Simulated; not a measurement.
# Na2C4Ag2H4, PBEsol: a self-consistent calculation at fixed positions

Program: an electronic-structure code (development build), plane waves with its own PAW datasets. The cell is a known structure type with other elements put in, then strained and with its atoms displaced. It was generated, and needn't be a real material.

## Input

Lengths are in Å, energies in eV and positions fractional. Keys for the starting density, mixing and convergence are left out.

```yaml
crystal:
  lattice:
    - [0.006995, 3.72099, -0.012629]
    - [3.269636, -1.854299, -0.033024]
    - [0.825585, 0.060179, -17.103883]
  atoms:
    - { symbol: Na, position: [0.971551, 0.005302, 0.251108] }
    - { symbol: Na, position: [0.028705, 0.998775, 0.749368] }
    - { symbol: C, position: [0.801265, 0.393844, 0.891695] }
    - { symbol: C, position: [0.419092, 0.62791, 0.610705] }
    - { symbol: C, position: [0.182146, 0.613473, 0.107307] }
    - { symbol: C, position: [0.595945, 0.400208, 0.390191] }
    - { symbol: Ag, position: [0.506514, 0.508178, 0.498921] }
    - { symbol: Ag, position: [0.99788, 0.513559, 0.998876] }
    - { symbol: H, position: [0.67888, 0.307787, 0.830827] }
    - { symbol: H, position: [0.37601, 0.681291, 0.671357] }
    - { symbol: H, position: [0.29876, 0.669458, 0.170015] }
    - { symbol: H, position: [0.623791, 0.321392, 0.327146] }
kpoints:
  mp_grid: { grid: [6, 6, 1], shift: [0.5, 0.0, 0.5] }
magnetization:
  spin_polarized: false
scf:
  occupations: { method: fermi_dirac }
  lower_state_search: "off"
hamiltonian:
  pseudopotentials: { kind: paw }
  xc: pbesol
basis:
  ecutwfc: 420
```

## Result

- Free energy: -19026.5940 eV per cell, -1585.5495 eV per atom (its zero depends on the PAW datasets)
- Energy extrapolated to zero smearing: -19026.4489 eV per cell
- Valence electrons: 76
- k-points at the start of the run: 18
- Spin: not polarised

Electrons near each atom are the smooth valence density's integral over a sphere (radii in Å: Na 1.40, C 1.06, Ag 1.40, H 0.66). The spheres may overlap, only waves up to 11 Å⁻¹ are summed, and the values aren't ionic charges.

| Atom | Electrons |
|---|---|
| Na 1 | 8.19 |
| Na 2 | 8.19 |
| C 3 | 3.53 |
| C 4 | 3.52 |
| C 5 | 3.51 |
| C 6 | 3.50 |
| Ag 7 | 18.17 |
| Ag 8 | 18.26 |
| H 9 | 0.81 |
| H 10 | 0.87 |
| H 11 | 0.80 |
| H 12 | 0.80 |

Long-wave Fourier components of the smooth valence density, as its integral over the cell times exp(-iG·r), in electrons:

| h k l | d, Å | Re | Im |
|---|---|---|---|
| 0 0 1 | 17.092 | 0.00 | 0.04 |
| 0 0 2 | 8.546 | 20.1 | 0.54 |
| 0 0 3 | 5.697 | 0.55 | 0.00 |
| 0 0 4 | 4.273 | 32.6 | 0.74 |
| 0 0 5 | 3.418 | -0.59 | -0.17 |
| 0 1 0 | 3.267 | -21.4 | 2.02 |
| 0 1 1 | 3.245 | -0.53 | 0.43 |
| 1 0 0 | 3.238 | 9.78 | 0.97 |
| 1 -1 0 | 3.229 | 9.41 | -1.26 |
| 1 0 1 | 3.203 | 31.9 | -0.58 |
| 1 -1 -1 | 3.187 | -31.7 | -1.54 |
| 0 1 -1 | 3.174 | 0.23 | 0.05 |
| 1 0 -1 | 3.161 | 29.6 | -0.34 |
| 1 -1 1 | 3.159 | -29.5 | -1.88 |

This state isn't known to be the ground state.
